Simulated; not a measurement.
# Pa, a composed functional: a self-consistent calculation at fixed positions

Program: an electronic-structure code (development build), plane waves with its own PAW datasets. The cell is a known structure type with other elements put in, at an estimated volume. It was generated, and needn't be a real material.

## Input

Lengths are in Å, energies in eV and positions fractional. Keys for the starting density, mixing and convergence are left out.

```yaml
crystal:
  lattice:
    - [0.0, 2.317288, 2.317288]
    - [2.317288, 0.0, 2.317288]
    - [2.317288, 2.317288, 0.0]
  atoms:
    - { symbol: Pa, position: [0.0, 0.0, 0.0] }
kpoints:
  mp_grid: { grid: [7, 7, 7], shift: [0.0, 0.0, 0.0] }
magnetization:
  spin_polarized: false
scf:
  occupations: { method: fermi_dirac, width: 0.0281 }
  lower_state_search: "off"
hamiltonian:
  pseudopotentials: { kind: paw }
  xc: { exchange: { rpbe: 0.11, slater: 0.89 }, correlation: lyp }
basis:
  ecutwfc: 420
```

## Result

- Free energy: -13206.3851 eV per cell, -13206.3851 eV per atom (its zero depends on the PAW datasets)
- Energy extrapolated to zero smearing: -13206.3803 eV per cell
- Valence electrons: 13
- k-points at the start of the run: 20
- Spin: not polarised

Electrons near each atom are the smooth valence density's integral over a sphere (radii in Å: Pa 1.40). The spheres may overlap, only waves up to 11 Å⁻¹ are summed, and the values aren't ionic charges.

| Atom | Electrons |
|---|---|
| Pa 1 | 10.00 |

Long-wave Fourier components of the smooth valence density, as its integral over the cell times exp(-iG·r), in electrons:

| h k l | d, Å | Re | Im |
|---|---|---|---|
| 0 0 1 | 2.676 | 3.69 | 0.00 |
| 0 1 0 | 2.676 | 3.69 | 0.00 |
| 1 0 0 | 2.676 | 3.69 | 0.00 |
| 1 1 1 | 2.676 | 3.69 | 0.00 |
| 0 1 1 | 2.317 | 2.56 | 0.00 |
| 1 0 1 | 2.317 | 2.56 | 0.00 |
| 1 1 0 | 2.317 | 2.56 | 0.00 |
| 0 1 -1 | 1.639 | 0.62 | 0.00 |
| 1 0 -1 | 1.639 | 0.62 | 0.00 |
| 1 1 2 | 1.639 | 0.62 | 0.00 |
| 1 2 1 | 1.639 | 0.62 | 0.00 |
| 1 -1 0 | 1.639 | 0.62 | 0.00 |
| 2 1 1 | 1.639 | 0.62 | 0.00 |
| 0 0 2 | 1.338 | -0.08 | 0.00 |

This state isn't known to be the ground state.
